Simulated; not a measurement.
# Rh4Sb4S4, r2SCAN with spin-orbit coupling: a self-consistent calculation at fixed positions

Program: an electronic-structure code (development build), plane waves with its own PAW datasets. The cell is a known structure type with other elements put in, at an estimated volume. It was generated, and needn't be a real material.

## Input

Lengths are in Å, energies in eV and positions fractional. Keys for the starting density, mixing and convergence are left out.

```yaml
crystal:
  lattice:
    - [5.982958, 0.0, 0.0]
    - [0.0, 5.982958, 0.0]
    - [0.0, 0.0, 5.982958]
  atoms:
    - { symbol: Rh, position: [0.9871, 0.9871, 0.9871] }
    - { symbol: Rh, position: [0.5129, 0.0129, 0.4871] }
    - { symbol: Rh, position: [0.4871, 0.5129, 0.0129] }
    - { symbol: Rh, position: [0.0129, 0.4871, 0.5129] }
    - { symbol: Sb, position: [0.6278, 0.6278, 0.6278] }
    - { symbol: Sb, position: [0.8722, 0.3722, 0.1278] }
    - { symbol: Sb, position: [0.1278, 0.8722, 0.3722] }
    - { symbol: Sb, position: [0.3722, 0.1278, 0.8722] }
    - { symbol: S, position: [0.3784, 0.3784, 0.3784] }
    - { symbol: S, position: [0.1216, 0.6216, 0.8784] }
    - { symbol: S, position: [0.8784, 0.1216, 0.6216] }
    - { symbol: S, position: [0.6216, 0.8784, 0.1216] }
kpoints:
  mp_grid: { grid: [3, 3, 3], shift: [0.0, 0.0, 0.0] }
magnetization:
  noncollinear: true
  spin_orbit: true
scf:
  occupations: { method: fermi_dirac }
hamiltonian:
  pseudopotentials: { kind: paw_fr }
  xc: r2scan
basis:
  ecutwfc: 500
```

## Result

- Free energy: -55216.6921 eV per cell, -4601.3910 eV per atom (its zero depends on the PAW datasets)
- Energy extrapolated to zero smearing: -55216.6901 eV per cell
- Valence electrons: 152
- k-points at the start of the run: 4
- Spin: spinor wavefunctions, with every site's spin moment under 0.01 μB

Electrons near each atom are the smooth valence density's integral over a sphere (radii in Å: Rh 1.40, Sb 1.40, S 1.32). The spheres may overlap, only waves up to 11 Å⁻¹ are summed, and the values aren't ionic charges.

| Atom | Electrons |
|---|---|
| Rh 1 | 16.63 |
| Rh 2 | 16.63 |
| Rh 3 | 16.63 |
| Rh 4 | 16.63 |
| Sb 5 | 13.26 |
| Sb 6 | 13.26 |
| Sb 7 | 13.26 |
| Sb 8 | 13.26 |
| S 9 | 5.50 |
| S 10 | 5.50 |
| S 11 | 5.50 |
| S 12 | 5.50 |

Long-wave Fourier components of the smooth valence density, as its integral over the cell times exp(-iG·r), in electrons:

| h k l | d, Å | Re | Im |
|---|---|---|---|
| 0 1 1 | 4.231 | 0.00 | -10.2 |
| 0 1 -1 | 4.231 | 0.00 | -10.2 |
| 1 0 1 | 4.231 | 0.00 | -10.2 |
| 1 0 -1 | 4.231 | 0.00 | 10.2 |
| 1 1 0 | 4.231 | 0.00 | -10.2 |
| 1 -1 0 | 4.231 | 0.00 | -10.2 |
| 1 1 1 | 3.454 | 29.3 | -10.4 |
| 1 1 -1 | 3.454 | 29.3 | 10.4 |
| 1 -1 1 | 3.454 | 29.3 | 10.4 |
| 1 -1 -1 | 3.454 | 29.3 | -10.4 |
| 0 0 2 | 2.991 | 41.6 | 0.00 |
| 0 2 0 | 2.991 | 41.6 | 0.00 |
| 2 0 0 | 2.991 | 41.6 | 0.00 |
| 0 1 2 | 2.676 | 0.00 | 22.2 |

This state isn't known to be the ground state.
